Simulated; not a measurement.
# Pd2H8K4, a composed functional: a self-consistent calculation at fixed positions

Program: an electronic-structure code (development build), plane waves with its own PAW datasets. The cell is a known structure type with other elements put in, at an estimated volume. It was generated, and needn't be a real material.

## Input

Lengths are in Å, energies in eV and positions fractional. Keys for the starting density, mixing and convergence are left out.

```yaml
crystal:
  lattice:
    - [5.530779, 0.0, 0.0]
    - [0.0, 5.530779, 0.0]
    - [0.0, 0.0, 8.010812]
  atoms:
    - { symbol: Pd, position: [0.0, 0.0, 0.0] }
    - { symbol: Pd, position: [0.5, 0.5, 0.5] }
    - { symbol: H, position: [0.201, 0.201, 0.0] }
    - { symbol: H, position: [0.299, 0.701, 0.5] }
    - { symbol: H, position: [0.799, 0.799, 0.0] }
    - { symbol: H, position: [0.701, 0.299, 0.5] }
    - { symbol: H, position: [0.0, 0.0, 0.195] }
    - { symbol: H, position: [0.5, 0.5, 0.695] }
    - { symbol: H, position: [0.5, 0.5, 0.305] }
    - { symbol: H, position: [0.0, 0.0, 0.805] }
    - { symbol: K, position: [0.0, 0.5, 0.25] }
    - { symbol: K, position: [0.0, 0.5, 0.75] }
    - { symbol: K, position: [0.5, 0.0, 0.25] }
    - { symbol: K, position: [0.5, 0.0, 0.75] }
kpoints:
  mp_grid: { grid: [3, 3, 3], shift: [0.0, 0.0, 0.5] }
magnetization:
  spin_polarized: false
scf:
  occupations: { method: methfessel_paxton, width: 0.0334 }
  lower_state_search: "off"
hamiltonian:
  pseudopotentials: { kind: paw }
  xc: { exchange: pbe, correlation: lda }
basis:
  ecutwfc: 420
```

## Result

- Free energy: -20419.1012 eV per cell, -1458.5072 eV per atom (its zero depends on the PAW datasets)
- Energy extrapolated to zero smearing: -20419.1012 eV per cell
- Valence electrons: 80
- k-points at the start of the run: 6
- Spin: not polarised

Electrons near each atom are the smooth valence density's integral over a sphere (radii in Å: Pd 1.40, H 0.66, K 1.40). The spheres may overlap, only waves up to 11 Å⁻¹ are summed, and the values aren't ionic charges.

| Atom | Electrons |
|---|---|
| Pd 1 | 17.95 |
| Pd 2 | 17.95 |
| H 3 | 0.75 |
| H 4 | 0.75 |
| H 5 | 0.75 |
| H 6 | 0.75 |
| H 7 | 0.76 |
| H 8 | 0.76 |
| H 9 | 0.76 |
| H 10 | 0.76 |
| K 11 | 7.84 |
| K 12 | 7.84 |
| K 13 | 7.84 |
| K 14 | 7.84 |

Long-wave Fourier components of the smooth valence density, as the integral over the cell of the density times exp(-iG·r), in electrons:

| h k l | d, Å | Re | Im |
|---|---|---|---|
| 0 1 1 | 4.551 | 32.0 | 0.00 |
| 0 1 -1 | 4.551 | 32.0 | 0.00 |
| 1 0 1 | 4.551 | 32.0 | 0.00 |
| 1 0 -1 | 4.551 | 32.0 | 0.00 |
| 0 0 2 | 4.005 | 3.64 | 0.00 |
| 1 1 0 | 3.911 | 6.86 | 0.00 |
| 1 -1 0 | 3.911 | 6.86 | 0.00 |
| 1 1 1 | 3.514 | -3.17 | 0.00 |
| 1 1 -1 | 3.514 | -3.17 | 0.00 |
| 1 -1 1 | 3.514 | 3.17 | 0.00 |
| 1 -1 -1 | 3.514 | 3.17 | 0.00 |
| 1 1 2 | 2.798 | 38.9 | 0.00 |
| 1 1 -2 | 2.798 | 38.9 | 0.00 |
| 1 -1 2 | 2.798 | 38.9 | 0.00 |

This state isn't known to be the ground state.
